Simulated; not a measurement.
# ScBr, r2SCAN: a self-consistent calculation at fixed positions

Program: an electronic-structure code (development build), plane waves with its own PAW datasets. The cell is a known structure type with other elements put in, at an estimated volume, with no exact symmetry. It was generated, and needn't be a real material.

## Input

Lengths are in Å, energies in eV and positions fractional. Keys for the starting density, mixing and convergence are left out.

```yaml
crystal:
  lattice:
    - [-0.00343187, 3.25502423, 3.25905509]
    - [3.22726723, 0.01085938, 3.24476384]
    - [3.22928568, 3.24275244, 0.00883992]
  atoms:
    - { symbol: Sc, position: [0.993675, 0.006207, 0.94323] }
    - { symbol: Br, position: [0.505733, 0.492683, 0.468261] }
kpoints:
  mp_grid: { grid: [5, 5, 5], shift: [0.0, 0.5, 0.0] }
magnetization:
  spin_polarized: false
scf:
  occupations: { method: fermi_dirac }
  lower_state_search: "off"
hamiltonian:
  pseudopotentials: { kind: paw }
  xc: r2scan
basis:
  ecutwfc: 500
```

## Result

- Free energy: -4933.8098 eV per cell, -2466.9049 eV per atom (its zero depends on the PAW datasets)
- Energy extrapolated to zero smearing: -4933.7438 eV per cell
- Valence electrons: 18
- k-points at the start of the run: 63
- Spin: not polarised

Electrons near each atom are the smooth valence density's integral over a sphere (radii in Å: Sc 1.40, Br 1.40). The spheres may overlap, only waves up to 11 Å⁻¹ are summed, and the values aren't ionic charges.

| Atom | Electrons |
|---|---|
| Sc 1 | 9.25 |
| Br 2 | 6.03 |

Long-wave Fourier components of the smooth valence density, as its integral over the cell times exp(-iG·r), in electrons:

| h k l | d, Å | Re | Im |
|---|---|---|---|
| 1 0 0 | 3.753 | 3.38 | 0.44 |
| 1 1 1 | 3.748 | 3.00 | 1.76 |
| 0 0 1 | 3.734 | 2.99 | 1.80 |
| 0 1 0 | 3.731 | 3.37 | -0.48 |
| 1 1 0 | 3.247 | 9.89 | 0.04 |
| 1 0 1 | 3.243 | 9.31 | 3.11 |
| 0 1 1 | 3.230 | 9.41 | 2.85 |
| 2 1 1 | 2.303 | 6.01 | 2.18 |
| 1 0 -1 | 2.292 | 6.09 | -1.88 |
| 1 -1 0 | 2.289 | 6.34 | 0.28 |
| 1 1 2 | 2.288 | 5.02 | 3.80 |
| 1 2 1 | 2.288 | 6.05 | 1.90 |
| 0 1 -1 | 2.287 | 5.94 | -2.12 |
| 2 1 0 | 1.962 | 3.43 | 0.19 |

This state isn't known to be the ground state.
